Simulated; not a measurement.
# Br4Be2, a composed functional: a self-consistent calculation at fixed positions

Program: an electronic-structure code (development build), plane waves with its own PAW datasets. The cell is a known structure type with other elements put in, at an estimated volume. It was generated, and needn't be a real material.

## Input

Lengths are in Å, energies in eV and positions fractional. Keys for the starting density, mixing and convergence are left out.

```yaml
crystal:
  lattice:
    - [0.0, 0.0, 5.547279]
    - [5.608833, 0.0, 0.0]
    - [2.804416, 5.203957, -2.773639]
  atoms:
    - { symbol: Br, position: [0.11171, 0.09529, 0.22342] }
    - { symbol: Br, position: [0.88829, 0.90471, 0.77658] }
    - { symbol: Br, position: [0.38829, 0.31871, 0.77658] }
    - { symbol: Br, position: [0.61171, 0.68129, 0.22342] }
    - { symbol: Be, position: [0.25, 0.0, 0.0] }
    - { symbol: Be, position: [0.75, 0.0, 0.0] }
kpoints:
  mp_grid: { grid: [2, 2, 2], shift: [0, 0, 0] }
magnetization:
  spin_polarized: false
scf:
  occupations: { method: fermi_dirac }
hamiltonian:
  pseudopotentials: { kind: paw }
  xc:
    exchange: hjs_pbesol
    correlation: pbesol
    exx: { coeff: 0.233, omega: 0.238 }
basis:
  ecutwfc: 420
```

## Result

The hybrid ran on the mesh above. Its free energy and density were then corrected to a 4×4×4 mesh, by adding the change that a PBEsol run showed between the two meshes.

- Free energy: -11190.4905 eV per cell, -1865.0817 eV per atom (its zero depends on the PAW datasets)
- Valence electrons: 32
- k-points at the start of the run: 5
- Spin: not polarised

Electrons near each atom are the smooth valence density's integral over a sphere (radii in Å: Br 1.40, Be 1.31). The spheres may overlap, only waves up to 11 Å⁻¹ are summed, and the values aren't ionic charges.

| Atom | Electrons |
|---|---|
| Br 1 | 6.21 |
| Br 2 | 6.21 |
| Br 3 | 6.21 |
| Br 4 | 6.21 |
| Be 5 | 2.37 |
| Be 6 | 2.37 |

Long-wave Fourier components of the smooth valence density, as its integral over the cell times exp(-iG·r), in electrons:

| h k l | d, Å | Re | Im |
|---|---|---|---|
| 0 0 1 | 5.204 | 5.96 | 0.00 |
| 0 1 1 | 4.938 | 6.42 | 0.00 |
| 0 1 0 | 4.938 | 6.42 | 0.00 |
| 1 1 -1 | 3.143 | 11.8 | 0.00 |
| 1 1 1 | 3.143 | -11.8 | 0.00 |
| 1 -1 -2 | 3.143 | -11.8 | 0.00 |
| 1 -1 0 | 3.143 | 11.8 | 0.00 |
| 0 1 2 | 2.950 | -0.69 | 0.00 |
| 0 1 -1 | 2.950 | -0.69 | 0.00 |
| 0 2 1 | 2.804 | -7.48 | 0.00 |
| 2 0 -1 | 2.774 | 9.14 | 0.00 |
| 0 0 2 | 2.602 | -7.06 | 0.00 |
| 0 2 2 | 2.469 | -0.63 | 0.00 |
| 0 2 0 | 2.469 | -0.63 | 0.00 |

This state isn't known to be the ground state.
